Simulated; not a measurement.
# CsInP2S7Se, r2SCAN: a self-consistent calculation at fixed positions

Program: an electronic-structure code (development build), plane waves with its own PAW datasets. The cell is a crystal's, with a point defect. It was generated, and needn't be a real material.

## Input

Lengths are in Å, energies in eV and positions fractional. Keys for the starting density, mixing and convergence are left out.

```yaml
crystal:
  lattice:
    - [4.59082, 5.0942, 0.031868]
    - [4.547409, -5.055152, -0.029318]
    - [0.944656, -0.038845, -7.085469]
  atoms:
    - { symbol: Cs, position: [0.898123, 0.097152, 0.998788] }
    - { symbol: In, position: [0.4712, 0.504516, 0.479123] }
    - { symbol: P, position: [0.927819, 0.667301, 0.578975] }
    - { symbol: P, position: [0.341075, 0.050576, 0.409099] }
    - { symbol: S, position: [0.695356, 0.646602, 0.760393] }
    - { symbol: S, position: [0.350962, 0.32206, 0.236464] }
    - { symbol: S, position: [0.830773, 0.534379, 0.34362] }
    - { symbol: S, position: [0.482255, 0.163275, 0.658295] }
    - { symbol: S, position: [0.15606, 0.546116, 0.724107] }
    - { symbol: S, position: [0.444694, 0.827598, 0.286986] }
    - { symbol: S, position: [0.008792, 0.989401, 0.499267] }
    - { symbol: Se, position: [0.372006, 0.771546, 0.901077] }
kpoints:
  mp_grid: { grid: [3, 3, 3], shift: [0.0, 0.5, 0.0] }
magnetization:
  spin_polarized: true
scf:
  occupations: { method: cold, width: 0.0116 }
hamiltonian:
  pseudopotentials: { kind: paw }
  xc: r2scan
total_charge: 1
basis:
  ecutwfc: 500
```

## Result

- Free energy: -24643.4351 eV per cell, -2053.6196 eV per atom (its zero depends on the PAW datasets)
- Energy extrapolated to zero smearing: -24643.4351 eV per cell
- Valence electrons: 89
- k-points at the start of the run: 14
- Spin: collinear
- Total spin moment of the cell: about 1.0 μB

Electrons near each atom are the smooth valence density's integral over a sphere (radii in Å: Cs 1.40, In 1.40, P 1.39, S 1.32, Se 1.40). The spheres may overlap, only waves up to 11 Å⁻¹ are summed, and the values aren't ionic charges. The spin moments are the program's own, from other spheres that don't overlap.

| Atom | Electrons | Spin moment, μB |
|---|---|---|
| Cs 1 | 6.65 | 0.00 |
| In 2 | 11.49 | 0.01 |
| P 3 | 5.30 | 0.01 |
| P 4 | 5.02 | 0.00 |
| S 5 | 5.51 | 0.05 |
| S 6 | 5.40 | 0.01 |
| S 7 | 5.34 | 0.02 |
| S 8 | 5.23 | 0.06 |
| S 9 | 5.27 | 0.02 |
| S 10 | 5.48 | 0.02 |
| S 11 | 5.26 | 0.00 |
| Se 12 | 14.64 | 0.39 |

Long-wave Fourier components of the smooth valence density, as its integral over the cell times exp(-iG·r), in electrons:

| h k l | d, Å | Re | Im |
|---|---|---|---|
| 0 0 1 | 7.085 | -11.3 | 6.91 |
| 1 0 0 | 6.792 | -18.4 | -11.5 |
| 0 1 0 | 6.724 | -6.91 | 15.3 |
| 0 1 1 | 5.158 | 1.19 | 4.44 |
| 1 0 1 | 5.142 | 4.33 | -2.22 |
| 1 -1 0 | 5.074 | 3.13 | 3.85 |
| 1 0 -1 | 4.695 | 1.38 | -2.68 |
| 0 1 -1 | 4.638 | 21.6 | 7.05 |
| 1 1 0 | 4.529 | 11.1 | -8.58 |
| 1 -1 -1 | 4.149 | -12.0 | 24.1 |
| 1 -1 1 | 4.102 | -19.4 | 9.02 |
| 1 1 1 | 4.067 | 3.53 | -6.24 |
| 1 1 -1 | 3.606 | 4.23 | -11.1 |
| 0 0 2 | 3.543 | 6.20 | 14.1 |

This state isn't known to be the ground state.
